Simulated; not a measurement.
# Cl2N2Zr2, r2SCAN0: a self-consistent calculation at fixed positions

Program: an electronic-structure code (development build), plane waves with its own PAW datasets. The cell is strained, with displaced atoms. It was generated, and needn't be a real material.

## Input

Lengths are in Å, energies in eV and positions fractional. Keys for the starting density, mixing and convergence are left out.

```yaml
crystal:
  lattice:
    - [1.746013, 3.059472, -0.018065]
    - [-1.800363, 3.09085, -0.017396]
    - [0.016406, -2.102508, 9.142099]
  atoms:
    - { symbol: Cl, position: [0.383547, 0.382459, 0.162353] }
    - { symbol: Cl, position: [0.619794, 0.610153, 0.840362] }
    - { symbol: "N", position: [0.218517, 0.196727, 0.610161] }
    - { symbol: "N", position: [0.794026, 0.798552, 0.390075] }
    - { symbol: Zr, position: [0.114768, 0.120388, 0.356784] }
    - { symbol: Zr, position: [0.889413, 0.882124, 0.640408] }
kpoints:
  mp_grid: { grid: [4, 4, 1], shift: [0, 0, 0] }
magnetization:
  spin_polarized: false
scf:
  occupations: { method: fermi_dirac, width: 0.0142 }
hamiltonian:
  pseudopotentials: { kind: paw }
  xc: r2scan0
basis:
  ecutwfc: 500
```

## Result

The hybrid ran on the mesh above. Its free energy and density were then corrected to a 6×6×2 mesh, by adding the change that an r2SCAN run showed between the two meshes.

- Free energy: -11336.8776 eV per cell, -1889.4796 eV per atom (its zero depends on the PAW datasets)
- Valence electrons: 48
- k-points at the start of the run: 10
- Spin: not polarised

Electrons near each atom are the smooth valence density's integral over a sphere (radii in Å: Cl 1.28, N 1.02, Zr 1.40). The spheres may overlap, only waves up to 11 Å⁻¹ are summed, and the values aren't ionic charges.

| Atom | Electrons |
|---|---|
| Cl 1 | 6.31 |
| Cl 2 | 6.29 |
| N 3 | 5.17 |
| N 4 | 5.17 |
| Zr 5 | 10.31 |
| Zr 6 | 10.32 |

Long-wave Fourier components of the smooth valence density, as the integral over the cell of the density times exp(-iG·r), in electrons:

| h k l | d, Å | Re | Im |
|---|---|---|---|
| 0 0 1 | 9.130 | -14.1 | -0.16 |
| 0 0 2 | 4.565 | -6.37 | 0.03 |
| 0 1 0 | 3.074 | 5.60 | -0.16 |
| 1 1 -1 | 3.059 | 5.01 | -0.43 |
| 0 0 3 | 3.043 | 6.92 | 0.47 |
| 1 0 0 | 3.028 | 5.39 | -0.13 |
| 0 1 -1 | 3.023 | -4.25 | -0.08 |
| 1 1 0 | 2.993 | -4.01 | 0.14 |
| 1 0 -1 | 2.980 | -4.17 | 0.22 |
| 1 1 -2 | 2.817 | -14.4 | 0.18 |
| 0 1 1 | 2.815 | -14.4 | -0.07 |
| 1 0 1 | 2.779 | -13.6 | 0.05 |
| 0 1 -2 | 2.701 | 3.66 | 0.55 |
| 1 0 -2 | 2.671 | 3.94 | 0.04 |

This state isn't known to be the ground state.
